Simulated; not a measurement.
# Sm3Pd3Tl3, PBE: a self-consistent calculation at fixed positions

Program: an electronic-structure code (development build), plane waves with its own PAW datasets. The cell matches entry 1523611 of the Crystallography Open Database, at 1.011 times its volume per atom.

## Input

Lengths are in Å, energies in eV and positions fractional. Keys for the starting density, mixing and convergence are left out.

```yaml
crystal:
  lattice:
    - [7.814866, 0.0, 0.0]
    - [-3.907433, 6.767873, 0.0]
    - [0.0, 0.0, 3.855749]
  atoms:
    - { symbol: Sm, position: [0.585, 0.0, 0.5] }
    - { symbol: Sm, position: [0.415, 0.415, 0.5] }
    - { symbol: Sm, position: [0.0, 0.585, 0.5] }
    - { symbol: Pd, position: [0.0, 0.0, 0.5] }
    - { symbol: Tl, position: [0.245, 0.0, 0.0] }
    - { symbol: Tl, position: [0.755, 0.755, 0.0] }
    - { symbol: Tl, position: [0.0, 0.245, 0.0] }
    - { symbol: Pd, position: [0.3333, 0.6667, 0.0] }
    - { symbol: Pd, position: [0.6667, 0.3333, 0.0] }
kpoints:
  mp_grid: { grid: [3, 3, 5], shift: [0.0, 0.0, 0.5] }
magnetization:
  spin_polarized: false
scf:
  occupations: { method: fermi_dirac }
  lower_state_search: "off"
hamiltonian:
  pseudopotentials: { kind: paw }
  xc: pbe
basis:
  ecutwfc: 420
```

## Result

- Free energy: -79976.5218 eV per cell, -8886.2802 eV per atom (its zero depends on the PAW datasets)
- Energy extrapolated to zero smearing: -79975.3011 eV per cell
- Valence electrons: 141
- k-points at the start of the run: 12
- Spin: not polarised

Electrons near each atom are the smooth valence density's integral over a sphere (radii in Å: Sm 1.40, Pd 1.40, Tl 1.40). The spheres may overlap, only waves up to 11 Å⁻¹ are summed, and the values aren't ionic charges.

| Atom | Electrons |
|---|---|
| Sm 1 | 13.70 |
| Sm 2 | 13.70 |
| Sm 3 | 13.70 |
| Pd 4 | 17.48 |
| Tl 5 | 11.46 |
| Tl 6 | 11.46 |
| Tl 7 | 11.46 |
| Pd 8 | 17.30 |
| Pd 9 | 17.30 |

Long-wave Fourier components of the smooth valence density, as its integral over the cell times exp(-iG·r), in electrons:

| h k l | d, Å | Re | Im |
|---|---|---|---|
| 1 0 0 | 6.768 | 2.03 | 0.00 |
| 0 1 0 | 6.768 | 2.03 | 0.00 |
| 1 -1 0 | 6.768 | 2.01 | 0.00 |
| 1 1 0 | 3.907 | 20.0 | 3.37 |
| 2 -1 0 | 3.907 | 20.0 | -3.37 |
| 1 -2 0 | 3.907 | 20.0 | 3.37 |
| 0 0 1 | 3.856 | 7.87 | 0.00 |
| 2 0 0 | 3.384 | 11.1 | 0.00 |
| 0 2 0 | 3.384 | 11.1 | 0.00 |
| 2 -2 0 | 3.384 | 11.2 | 0.00 |
| 0 1 1 | 3.350 | -10.3 | 0.00 |
| 0 1 -1 | 3.350 | -10.3 | 0.00 |
| 1 0 1 | 3.350 | -10.3 | 0.00 |
| 1 0 -1 | 3.350 | -10.3 | 0.00 |

This state isn't known to be the ground state.
